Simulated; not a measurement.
# Sr4Pb2CdS9, r2SCAN: a self-consistent calculation at fixed positions

Program: an electronic-structure code (development build), plane waves with its own PAW datasets. The cell is a known structure type with other elements put in, then strained and with its atoms displaced. It was generated, and needn't be a real material.

## Input

Lengths are in Å, energies in eV and positions fractional. Keys for the starting density, mixing and convergence are left out.

```yaml
crystal:
  lattice:
    - [-0.006927, 4.032391, -0.006002]
    - [6.640616, -2.027556, 0.024296]
    - [2.572112, 0.017852, -15.049282]
  atoms:
    - { symbol: Sr, position: [0.76348, 0.498009, 0.875661] }
    - { symbol: Sr, position: [0.253497, 0.504196, 0.122583] }
    - { symbol: Sr, position: [0.34256, 0.694899, 0.562831] }
    - { symbol: Sr, position: [0.665344, 0.313704, 0.433264] }
    - { symbol: Pb, position: [0.049067, 0.099721, 0.684303] }
    - { symbol: Pb, position: [0.955742, 0.913149, 0.312678] }
    - { symbol: Cd, position: [0.993923, 0.999988, 0.998657] }
    - { symbol: S, position: [0.646522, 0.279224, 0.037528] }
    - { symbol: S, position: [0.365981, 0.722351, 0.960415] }
    - { symbol: S, position: [0.110777, 0.23041, 0.84415] }
    - { symbol: S, position: [0.904579, 0.773842, 0.157004] }
    - { symbol: S, position: [0.997764, 0.993736, 0.498904] }
    - { symbol: S, position: [0.707059, 0.412137, 0.611245] }
    - { symbol: S, position: [0.296799, 0.579412, 0.385244] }
    - { symbol: S, position: [0.417393, 0.825229, 0.725443] }
    - { symbol: S, position: [0.604882, 0.181299, 0.27079] }
kpoints:
  mp_grid: { grid: [5, 3, 2], shift: [0.0, 0.0, 0.5] }
magnetization:
  spin_polarized: false
scf:
  occupations: { method: gaussian, width: 0.0182 }
  lower_state_search: "off"
hamiltonian:
  pseudopotentials: { kind: paw }
  xc: r2scan
basis:
  ecutwfc: 500
```

## Result

- Free energy: -54500.8789 eV per cell, -3406.3049 eV per atom (its zero depends on the PAW datasets)
- Energy extrapolated to zero smearing: -54500.8777 eV per cell
- Valence electrons: 142
- k-points at the start of the run: 15
- Spin: not polarised

Electrons near each atom are the smooth valence density's integral over a sphere (radii in Å: Sr 1.40, Pb 1.40, Cd 1.40, S 1.32). The spheres may overlap, only waves up to 11 Å⁻¹ are summed, and the values aren't ionic charges.

| Atom | Electrons |
|---|---|
| Sr 1 | 8.14 |
| Sr 2 | 8.13 |
| Sr 3 | 8.17 |
| Sr 4 | 8.18 |
| Pb 5 | 11.83 |
| Pb 6 | 11.84 |
| Cd 7 | 18.55 |
| S 8 | 5.30 |
| S 9 | 5.31 |
| S 10 | 5.32 |
| S 11 | 5.31 |
| S 12 | 5.34 |
| S 13 | 5.35 |
| S 14 | 5.36 |
| S 15 | 5.26 |
| S 16 | 5.28 |

Long-wave Fourier components of the smooth valence density, as its integral over the cell times exp(-iG·r), in electrons:

| h k l | d, Å | Re | Im |
|---|---|---|---|
| 0 0 1 | 15.057 | 6.54 | -0.18 |
| 0 0 2 | 7.529 | 15.6 | 0.32 |
| 0 1 0 | 6.546 | 15.9 | -0.65 |
| 0 1 1 | 6.403 | 10.8 | 0.12 |
| 0 1 -1 | 5.670 | -1.99 | 0.18 |
| 0 1 2 | 5.402 | 1.65 | 0.45 |
| 0 0 3 | 5.019 | 24.1 | 1.07 |
| 0 1 -2 | 4.579 | -4.42 | 1.00 |
| 0 1 3 | 4.345 | 24.6 | 0.02 |
| 1 -1 0 | 3.858 | 20.9 | 1.33 |
| 1 0 0 | 3.849 | 23.4 | 0.88 |
| 1 -1 -1 | 3.779 | 16.2 | 0.67 |
| 1 0 1 | 3.776 | 16.8 | 0.37 |
| 0 0 4 | 3.764 | 3.68 | 0.46 |

This state isn't known to be the ground state.
